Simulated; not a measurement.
# Ni4Si4, PBE: a self-consistent calculation at fixed positions

Program: an electronic-structure code (development build), plane waves with its own PAW datasets. The cell is a known structure type with other elements put in, at an estimated volume. It was generated, and needn't be a real material.

## Input

Lengths are in Å, energies in eV and positions fractional. Keys for the starting density, mixing and convergence are left out.

```yaml
crystal:
  lattice:
    - [5.735744, 0.0, 0.0]
    - [0.0, 5.311313, 0.0]
    - [0.0, 0.0, 3.383605]
  atoms:
    - { symbol: Ni, position: [0.19, 0.005, 0.25] }
    - { symbol: Ni, position: [0.81, 0.995, 0.75] }
    - { symbol: Ni, position: [0.69, 0.495, 0.75] }
    - { symbol: Ni, position: [0.31, 0.505, 0.25] }
    - { symbol: Si, position: [0.583, 0.188, 0.25] }
    - { symbol: Si, position: [0.417, 0.812, 0.75] }
    - { symbol: Si, position: [0.083, 0.312, 0.75] }
    - { symbol: Si, position: [0.917, 0.688, 0.25] }
kpoints:
  mp_grid: { grid: [3, 4, 5], shift: [0.0, 0.5, 0.5] }
magnetization:
  spin_polarized: false
scf:
  occupations: { method: fermi_dirac }
  lower_state_search: "off"
hamiltonian:
  pseudopotentials: { kind: paw }
  xc: pbe
basis:
  ecutwfc: 420
```

## Result

- Free energy: -25906.0233 eV per cell, -3238.2529 eV per atom (its zero depends on the PAW datasets)
- Energy extrapolated to zero smearing: -25905.9784 eV per cell
- Valence electrons: 88
- k-points at the start of the run: 12
- Spin: not polarised

Electrons near each atom are the smooth valence density's integral over a sphere (radii in Å: Ni 1.38, Si 1.40). The spheres may overlap, only waves up to 11 Å⁻¹ are summed, and the values aren't ionic charges.

| Atom | Electrons |
|---|---|
| Ni 1 | 18.06 |
| Ni 2 | 18.06 |
| Ni 3 | 18.06 |
| Ni 4 | 18.06 |
| Si 5 | 3.57 |
| Si 6 | 3.57 |
| Si 7 | 3.57 |
| Si 8 | 3.57 |

Long-wave Fourier components of the smooth valence density, as its integral over the cell times exp(-iG·r), in electrons:

| h k l | d, Å | Re | Im |
|---|---|---|---|
| 1 1 0 | 3.897 | 19.8 | 0.00 |
| 1 -1 0 | 3.897 | 19.8 | 0.00 |
| 1 0 1 | 2.914 | -48.0 | 0.00 |
| 1 0 -1 | 2.914 | 48.0 | 0.00 |
| 2 0 0 | 2.868 | -37.0 | 0.00 |
| 0 2 0 | 2.656 | 49.0 | 0.00 |
| 1 1 1 | 2.555 | 1.25 | 0.00 |
| 1 1 -1 | 2.555 | -1.25 | 0.00 |
| 1 -1 1 | 2.555 | -1.25 | 0.00 |
| 1 -1 -1 | 2.555 | 1.25 | 0.00 |
| 2 1 0 | 2.523 | -2.72 | 0.00 |
| 2 -1 0 | 2.523 | 2.72 | 0.00 |
| 1 2 0 | 2.410 | -2.16 | 0.00 |
| 1 -2 0 | 2.410 | 2.16 | 0.00 |

This state isn't known to be the ground state.
